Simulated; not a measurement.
# S4LaInSr, HSE06: a self-consistent calculation at fixed positions

Program: an electronic-structure code (development build), plane waves with its own PAW datasets. The cell is a known structure type with other elements put in, at an estimated volume. It was generated, and needn't be a real material.

## Input

Lengths are in Å, energies in eV and positions fractional. Keys for the starting density, mixing and convergence are left out.

```yaml
crystal:
  lattice:
    - [4.071749, 0.0, 0.0]
    - [-2.035875, 3.526239, 0.0]
    - [0.0, 0.0, 13.234485]
  atoms:
    - { symbol: S, position: [0.0, 0.0, 0.342] }
    - { symbol: S, position: [0.3333, 0.6667, 0.102] }
    - { symbol: La, position: [0.3333, 0.6667, 0.286] }
    - { symbol: In, position: [0.3333, 0.6667, 0.804] }
    - { symbol: Sr, position: [0.0, 0.0, 0.537] }
    - { symbol: S, position: [0.6667, 0.3333, 0.923] }
    - { symbol: S, position: [0.3333, 0.6667, 0.611] }
kpoints:
  mp_grid: { grid: [3, 3, 1], shift: [0, 0, 0] }
magnetization:
  spin_polarized: false
scf:
  occupations: { method: fermi_dirac, width: 0.0681 }
hamiltonian:
  pseudopotentials: { kind: paw }
  xc: hse06
basis:
  ecutwfc: 420
```

## Result

The hybrid ran on the mesh above. Its free energy and density were then corrected to a 5×5×2 mesh, by adding the change that a PBE run showed between the two meshes.

- Free energy: -19016.7664 eV per cell, -2716.6809 eV per atom (its zero depends on the PAW datasets)
- Valence electrons: 58
- k-points at the start of the run: 4
- Spin: not polarised

Electrons near each atom are the smooth valence density's integral over a sphere (radii in Å: S 1.32, La 1.40, In 1.40, Sr 1.40). The spheres may overlap, only waves up to 11 Å⁻¹ are summed, and the values aren't ionic charges.

| Atom | Electrons |
|---|---|
| S 1 | 5.88 |
| S 2 | 5.23 |
| La 3 | 8.69 |
| In 4 | 11.22 |
| Sr 5 | 8.39 |
| S 6 | 4.95 |
| S 7 | 5.60 |

Long-wave Fourier components of the smooth valence density, as its integral over the cell times exp(-iG·r), in electrons:

| h k l | d, Å | Re | Im |
|---|---|---|---|
| 0 0 1 | 13.235 | -5.05 | 1.96 |
| 0 0 2 | 6.617 | -5.98 | 5.89 |
| 0 0 3 | 4.412 | -4.06 | 7.32 |
| 1 0 0 | 3.526 | -2.79 | -15.0 |
| 0 1 0 | 3.526 | -2.79 | 15.0 |
| 1 -1 0 | 3.526 | -2.80 | 15.0 |
| 1 0 1 | 3.407 | -7.86 | -2.95 |
| 1 0 -1 | 3.407 | -10.6 | 4.93 |
| 0 1 1 | 3.407 | -10.6 | -4.93 |
| 0 1 -1 | 3.407 | -7.86 | 2.95 |
| 1 -1 1 | 3.407 | -10.6 | -4.93 |
| 1 -1 -1 | 3.407 | -7.86 | 2.96 |
| 0 0 4 | 3.309 | -1.68 | -18.2 |
| 0 1 2 | 3.112 | 7.75 | -9.98 |

This state isn't known to be the ground state.
